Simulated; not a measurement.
# Fe2Ge2Er, PBE: a self-consistent calculation at fixed positions

Program: an electronic-structure code (development build), plane waves with its own PAW datasets. The cell is strained, with displaced atoms. It was generated, and needn't be a real material.

## Input

Lengths are in Å, energies in eV and positions fractional. Keys for the starting density, mixing and convergence are left out.

```yaml
crystal:
  lattice:
    - [0.014361, 3.877751, -0.075734]
    - [4.02132, 0.014361, -0.136214]
    - [2.198276, 2.046377, -5.193956]
  atoms:
    - { symbol: Fe, position: [0.776688, 0.276265, 0.487882] }
    - { symbol: Fe, position: [0.22148, 0.83465, 0.487127] }
    - { symbol: Ge, position: [0.448835, 0.377062, 0.238783] }
    - { symbol: Ge, position: [0.592624, 0.620377, 0.755409] }
    - { symbol: Er, position: [0.04119, 0.958939, 0.006078] }
kpoints:
  mp_grid: { grid: [5, 5, 4], shift: [0.0, 0.0, 0.5] }
magnetization:
  spin_polarized: false
scf:
  occupations: { method: fermi_dirac }
  lower_state_search: "off"
hamiltonian:
  pseudopotentials: { kind: paw }
  xc: pbe
basis:
  ecutwfc: 420
```

## Result

- Free energy: -29637.6624 eV per cell, -5927.5325 eV per atom (its zero depends on the PAW datasets)
- Energy extrapolated to zero smearing: -29637.3190 eV per cell
- Valence electrons: 82
- k-points at the start of the run: 50
- Spin: not polarised

Electrons near each atom are the smooth valence density's integral over a sphere (radii in Å: Fe 1.40, Ge 1.40, Er 1.40). The spheres may overlap, only waves up to 11 Å⁻¹ are summed, and the values aren't ionic charges.

| Atom | Electrons |
|---|---|
| Fe 1 | 16.01 |
| Fe 2 | 16.12 |
| Ge 3 | 13.72 |
| Ge 4 | 13.40 |
| Er 5 | 20.08 |

Long-wave Fourier components of the smooth valence density, as its integral over the cell times exp(-iG·r), in electrons:

| h k l | d, Å | Re | Im |
|---|---|---|---|
| 0 0 1 | 5.076 | -8.37 | -2.91 |
| 0 1 1 | 3.824 | -4.19 | 4.50 |
| 1 0 1 | 3.668 | 0.90 | -4.01 |
| 0 1 0 | 3.648 | 4.65 | 2.47 |
| 1 0 0 | 3.575 | 0.98 | -1.65 |
| 1 1 1 | 2.795 | 10.3 | 3.39 |
| 1 -1 0 | 2.781 | 10.2 | -16.5 |
| 0 1 2 | 2.680 | 28.7 | 2.24 |
| 1 0 2 | 2.600 | 31.1 | -5.15 |
| 0 0 2 | 2.538 | 15.6 | 1.62 |
| 1 1 2 | 2.531 | 28.7 | -4.40 |
| 0 1 -1 | 2.503 | 20.0 | 5.22 |
| 1 0 -1 | 2.501 | 15.6 | -3.55 |
| 1 -1 -1 | 2.460 | 35.3 | -1.55 |

This state isn't known to be the ground state.
